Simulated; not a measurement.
# O12Co4Ba4, PBE +U: a self-consistent calculation at fixed positions

Program: an electronic-structure code (development build), plane waves with its own PAW datasets. The cell matches entry 1520993 of the Crystallography Open Database, at 1.036 times its volume per atom.

## Input

Lengths are in Å, energies in eV and positions fractional. Keys for the starting density, mixing and convergence are left out.

```yaml
crystal:
  lattice:
    - [2.85636866, 4.94737219, 0.0]
    - [8.56910597, -4.94737219, 0.0]
    - [0.0, 0.0, 4.80902174]
  atoms:
    - { symbol: O, position: [0.2223, 0.0741, 0.5] }
    - { symbol: O, position: [0.7223, 0.5741, 0.5] }
    - { symbol: O, position: [0.2777, 0.5741, 0.5] }
    - { symbol: O, position: [0.7777, 0.0741, 0.5] }
    - { symbol: O, position: [0.0, 0.8518, 0.5] }
    - { symbol: O, position: [0.5, 0.3518, 0.5] }
    - { symbol: Co, position: [0.0, 0.0, 0.25594] }
    - { symbol: Co, position: [0.5, 0.5, 0.25594] }
    - { symbol: Co, position: [0.0, 0.0, 0.74406] }
    - { symbol: Co, position: [0.5, 0.5, 0.74406] }
    - { symbol: Ba, position: [0.0, 0.3333, 0.5] }
    - { symbol: Ba, position: [0.5, 0.8333, 0.5] }
    - { symbol: Ba, position: [0.0, 0.6667, 0.0] }
    - { symbol: Ba, position: [0.5, 0.1667, 0.0] }
    - { symbol: O, position: [0.2777, 0.4259, 0.0] }
    - { symbol: O, position: [0.7777, 0.9259, 0.0] }
    - { symbol: O, position: [0.2223, 0.9259, 0.0] }
    - { symbol: O, position: [0.7223, 0.4259, 0.0] }
    - { symbol: O, position: [0.0, 0.1482, 0.0] }
    - { symbol: O, position: [0.5, 0.6482, 0.0] }
kpoints:
  mp_grid: { grid: [3, 2, 4], shift: [0.5, 0.0, 0.0] }
magnetization:
  spin_polarized: true
scf:
  occupations: { method: gaussian, width: 0.068 }
hamiltonian:
  pseudopotentials: { kind: paw }
  xc: pbe
  hubbard:
    projectors: all-electron-ortho-atomic
    sites: [{ species: Co, l: d, u_eff: 3.34 }]
basis:
  ecutwfc: 420
```

## Result

- Free energy: -51109.4598 eV per cell, -2555.4730 eV per atom (its zero depends on the PAW datasets)
- Energy extrapolated to zero smearing: -51109.4598 eV per cell
- Valence electrons: 180
- k-points at the start of the run: 14 (the crystal's symmetry wasn't imposed)
- Spin: collinear
- Total spin moment of the cell: about 4.0 μB

Electrons near each atom are the smooth valence density's integral over a sphere (radii in Å: O 0.95, Co 1.39, Ba 1.40). The spheres may overlap, only waves up to 11 Å⁻¹ are summed, and the values aren't ionic charges. The spin moments are the program's own, from other spheres that don't overlap.

| Atom | Electrons | Spin moment, μB |
|---|---|---|
| O 1 | 5.65 | -0.02 |
| O 2 | 5.64 | 0.02 |
| O 3 | 5.65 | -0.02 |
| O 4 | 5.64 | 0.02 |
| O 5 | 5.64 | 0.02 |
| O 6 | 5.64 | 0.02 |
| Co 7 | 18.14 | 0.94 |
| Co 8 | 18.14 | 0.94 |
| Co 9 | 18.14 | 0.94 |
| Co 10 | 18.14 | 0.94 |
| Ba 11 | 7.33 | 0.00 |
| Ba 12 | 7.33 | 0.00 |
| Ba 13 | 7.34 | 0.00 |
| Ba 14 | 7.34 | 0.00 |
| O 15 | 5.62 | -0.01 |
| O 16 | 5.63 | -0.04 |
| O 17 | 5.62 | -0.01 |
| O 18 | 5.63 | -0.04 |
| O 19 | 5.62 | -0.01 |
| O 20 | 5.62 | -0.01 |

Long-wave Fourier components of the smooth valence density, as its integral over the cell times exp(-iG·r), in electrons:

| h k l | d, Å | Re | Im |
|---|---|---|---|
| 1 1 0 | 4.947 | 66.2 | -0.01 |
| 0 2 0 | 4.947 | 66.2 | 0.01 |
| 1 -1 0 | 4.947 | 66.2 | 0.01 |
| 0 0 1 | 4.809 | -2.14 | 0.00 |
| 1 2 0 | 3.740 | 0.04 | 0.00 |
| 1 -2 0 | 3.740 | -0.04 | 0.00 |
| 1 0 1 | 3.679 | 0.00 | 0.05 |
| 1 0 -1 | 3.679 | 0.00 | 0.05 |
| 1 1 1 | 3.448 | -1.98 | 2.41 |
| 1 1 -1 | 3.448 | -1.98 | 2.41 |
| 0 2 1 | 3.448 | -1.99 | -2.38 |
| 0 2 -1 | 3.448 | -1.99 | -2.38 |
| 1 -1 1 | 3.448 | -1.98 | -2.41 |
| 1 -1 -1 | 3.448 | -1.98 | -2.41 |

This state isn't known to be the ground state.
